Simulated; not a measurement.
# Co2Si2Os, r2SCAN: a self-consistent calculation at fixed positions

Program: an electronic-structure code (development build), plane waves with its own PAW datasets. The cell is a known structure type with other elements put in, then strained and with its atoms displaced. It was generated, and needn't be a real material.

## Input

Lengths are in Å, energies in eV and positions fractional. Keys for the starting density, mixing and convergence are left out.

```yaml
crystal:
  lattice:
    - [0.009605, 3.572272, 0.002571]
    - [3.53459, 0.009605, 0.012536]
    - [1.755771, 1.78759, -4.626183]
  atoms:
    - { symbol: Co, position: [0.773486, 0.209246, 0.509841] }
    - { symbol: Co, position: [0.242013, 0.771804, 0.481375] }
    - { symbol: Si, position: [0.364761, 0.383895, 0.253457] }
    - { symbol: Si, position: [0.636169, 0.649292, 0.744583] }
    - { symbol: Os, position: [0.977897, 0.962616, 0.000535] }
kpoints:
  mp_grid: { grid: [5, 5, 4], shift: [0.5, 0.5, 0.5] }
magnetization:
  spin_polarized: false
scf:
  occupations: { method: gaussian, width: 0.0131 }
  lower_state_search: "off"
hamiltonian:
  pseudopotentials: { kind: paw }
  xc: r2scan
basis:
  ecutwfc: 500
```

## Result

- Free energy: -22936.7496 eV per cell, -4587.3499 eV per atom (its zero depends on the PAW datasets)
- Energy extrapolated to zero smearing: -22936.7492 eV per cell
- Valence electrons: 58
- k-points at the start of the run: 50
- Spin: not polarised

Electrons near each atom are the smooth valence density's integral over a sphere (radii in Å: Co 1.39, Si 1.40, Os 1.40). The spheres may overlap, only waves up to 11 Å⁻¹ are summed, and the values aren't ionic charges.

| Atom | Electrons |
|---|---|
| Co 1 | 17.95 |
| Co 2 | 17.92 |
| Si 3 | 4.78 |
| Si 4 | 4.84 |
| Os 5 | 14.68 |

Long-wave Fourier components of the smooth valence density, as its integral over the cell times exp(-iG·r), in electrons:

| h k l | d, Å | Re | Im |
|---|---|---|---|
| 0 0 1 | 4.634 | -17.4 | -0.86 |
| 1 0 0 | 3.335 | 10.8 | 1.29 |
| 1 0 1 | 3.332 | 2.82 | 1.48 |
| 0 1 0 | 3.310 | 13.1 | 2.89 |
| 0 1 1 | 3.295 | 4.86 | 2.30 |
| 1 1 1 | 2.519 | -14.9 | 1.66 |
| 1 -1 0 | 2.506 | -13.3 | 1.81 |
| 1 0 -1 | 2.338 | 7.03 | 0.96 |
| 1 0 2 | 2.335 | 13.2 | 0.95 |
| 0 1 -1 | 2.334 | 0.91 | 1.32 |
| 0 1 2 | 2.318 | 7.37 | 1.50 |
| 0 0 2 | 2.317 | 27.1 | 1.12 |
| 1 1 0 | 2.219 | 26.2 | 2.48 |
| 1 -1 1 | 2.208 | 25.1 | -2.19 |

This state isn't known to be the ground state.
